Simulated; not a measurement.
# K2Se4Nd2, PBE +U: a self-consistent calculation at fixed positions

Program: an electronic-structure code (development build), plane waves with its own PAW datasets. The cell is disordered. It was generated, and needn't be a real material.

## Input

Lengths are in Å, energies in eV and positions fractional. Keys for the starting density, mixing and convergence are left out.

```yaml
crystal:
  lattice:
    - [5.393742, 0.204334, 0.207523]
    - [0.691109, 6.216667, 0.089324]
    - [-0.072597, -0.044667, 6.253061]
  atoms:
    - { symbol: K, position: [0.074824, 0.839139, 0.952794] }
    - { symbol: K, position: [0.359677, 0.173337, 0.256022] }
    - { symbol: Se, position: [0.889755, 0.460385, 0.177768] }
    - { symbol: Se, position: [0.616037, 0.979194, 0.717677] }
    - { symbol: Se, position: [0.681929, 0.584155, 0.847088] }
    - { symbol: Se, position: [0.786904, 0.253526, 0.495992] }
    - { symbol: Nd, position: [0.456049, 0.662069, 0.430825], spin: 3.0 }
    - { symbol: Nd, position: [0.191651, 0.327543, 0.76265], spin: 3.0 }
kpoints:
  mp_grid: { grid: [4, 3, 3], shift: [0.0, 0.0, 0.5] }
magnetization:
  spin_polarized: true
scf:
  occupations: { method: cold, width: 0.0128 }
hamiltonian:
  pseudopotentials: { kind: paw }
  xc: pbe
  hubbard:
    projectors: all-electron-ortho-atomic
    sites: [{ species: Nd, l: f, u_eff: 2.97 }]
basis:
  ecutwfc: 420
```

## Result

- Free energy: -39615.1320 eV per cell, -4951.8915 eV per atom (its zero depends on the PAW datasets)
- Energy extrapolated to zero smearing: -39615.1320 eV per cell
- Valence electrons: 110
- k-points at the start of the run: 19
- Spin: collinear
- Total spin moment of the cell: about 8.3 μB

Electrons near each atom are the smooth valence density's integral over a sphere (radii in Å: K 1.40, Se 1.40, Nd 1.40). The spheres may overlap, only waves up to 11 Å⁻¹ are summed, and the values aren't ionic charges. The spin moments are the program's own, from other spheres that don't overlap.

| Atom | Electrons | Spin moment, μB |
|---|---|---|
| K 1 | 7.95 | 0.03 |
| K 2 | 7.96 | 0.03 |
| Se 3 | 15.23 | -0.04 |
| Se 4 | 15.22 | -0.03 |
| Se 5 | 15.23 | -0.06 |
| Se 6 | 15.26 | -0.03 |
| Nd 7 | 11.76 | 3.72 |
| Nd 8 | 11.74 | 3.67 |

Long-wave Fourier components of the smooth valence density, as its integral over the cell times exp(-iG·r), in electrons:

| h k l | d, Å | Re | Im |
|---|---|---|---|
| 0 0 1 | 6.251 | -5.31 | 14.0 |
| 0 1 0 | 6.186 | -16.4 | -9.53 |
| 1 0 0 | 5.340 | -6.89 | 23.2 |
| 0 1 1 | 4.402 | -13.1 | 23.4 |
| 0 1 -1 | 4.393 | -0.97 | 2.11 |
| 1 1 0 | 4.376 | -10.5 | -20.1 |
| 1 0 1 | 4.113 | 7.15 | -15.2 |
| 1 0 -1 | 4.009 | 20.6 | 5.44 |
| 1 -1 0 | 3.775 | -10.5 | 2.69 |
| 1 1 1 | 3.624 | -23.3 | -9.84 |
| 1 1 -1 | 3.547 | -6.01 | 6.27 |
| 1 -1 1 | 3.256 | -0.85 | -9.12 |
| 1 -1 -1 | 3.207 | 25.5 | -32.6 |
| 0 0 2 | 3.126 | -13.0 | 7.66 |

This state isn't known to be the ground state. An open f shell has many self-consistent states, and a run often ends in a higher one.
